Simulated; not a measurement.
# Ba2Ti2O6, r2SCAN: a self-consistent calculation at fixed positions

Program: an electronic-structure code (development build), plane waves with its own PAW datasets. The cell matches entry 5910149 of the Crystallography Open Database, at 1.044 times its volume per atom.

## Input

Lengths are in Å, energies in eV and positions fractional. Keys for the starting density, mixing and convergence are left out.

```yaml
crystal:
  lattice:
    - [4.02714432, 0.0, 4.02714432]
    - [0.0, 4.02714432, 0.0]
    - [4.02714432, 0.0, -4.02714432]
  atoms:
    - { symbol: Ba, position: [0.0, 0.0, 0.0] }
    - { symbol: Ba, position: [0.5, 0.0, 0.5] }
    - { symbol: Ti, position: [0.0, 0.5, 0.5] }
    - { symbol: Ti, position: [0.5, 0.5, 0.0] }
    - { symbol: O, position: [0.25, 0.5, 0.25] }
    - { symbol: O, position: [0.75, 0.5, 0.75] }
    - { symbol: O, position: [0.25, 0.5, 0.75] }
    - { symbol: O, position: [0.75, 0.5, 0.25] }
    - { symbol: O, position: [0.0, 0.0, 0.5] }
    - { symbol: O, position: [0.5, 0.0, 0.0] }
kpoints:
  mp_grid: { grid: [3, 5, 3], shift: [0.0, 0.0, 0.0] }
magnetization:
  spin_polarized: false
scf:
  occupations: { method: methfessel_paxton, width: 0.0929 }
hamiltonian:
  pseudopotentials: { kind: paw }
  xc: r2scan
basis:
  ecutwfc: 500
```

## Result

- Free energy: -20367.5363 eV per cell, -2036.7536 eV per atom (its zero depends on the PAW datasets)
- Energy extrapolated to zero smearing: -20367.5363 eV per cell
- Valence electrons: 80
- k-points at the start of the run: 9
- Spin: not polarised

Electrons near each atom are the smooth valence density's integral over a sphere (radii in Å: Ba 1.40, Ti 1.40, O 0.95). The spheres may overlap, only waves up to 11 Å⁻¹ are summed, and the values aren't ionic charges.

| Atom | Electrons |
|---|---|
| Ba 1 | 7.43 |
| Ba 2 | 7.43 |
| Ti 3 | 11.52 |
| Ti 4 | 11.52 |
| O 5 | 5.73 |
| O 6 | 5.73 |
| O 7 | 5.73 |
| O 8 | 5.73 |
| O 9 | 5.73 |
| O 10 | 5.73 |

Long-wave Fourier components of the smooth valence density, as its integral over the cell times exp(-iG·r), in electrons:

| h k l | d, Å | Re | Im |
|---|---|---|---|
| 0 1 0 | 4.027 | -17.0 | 0.00 |
| 1 0 1 | 4.027 | -17.0 | 0.00 |
| 1 0 -1 | 4.027 | -17.0 | 0.00 |
| 0 0 2 | 2.848 | 11.0 | 0.00 |
| 1 1 1 | 2.848 | 11.0 | 0.00 |
| 1 1 -1 | 2.848 | 11.0 | 0.00 |
| 1 -1 1 | 2.848 | 11.0 | 0.00 |
| 1 -1 -1 | 2.848 | 11.0 | 0.00 |
| 2 0 0 | 2.848 | 11.0 | 0.00 |
| 0 1 2 | 2.325 | 14.4 | 0.00 |
| 0 1 -2 | 2.325 | 14.4 | 0.00 |
| 2 1 0 | 2.325 | 14.4 | 0.00 |
| 2 -1 0 | 2.325 | 14.4 | 0.00 |
| 0 2 0 | 2.014 | 30.0 | 0.00 |

This state isn't known to be the ground state.
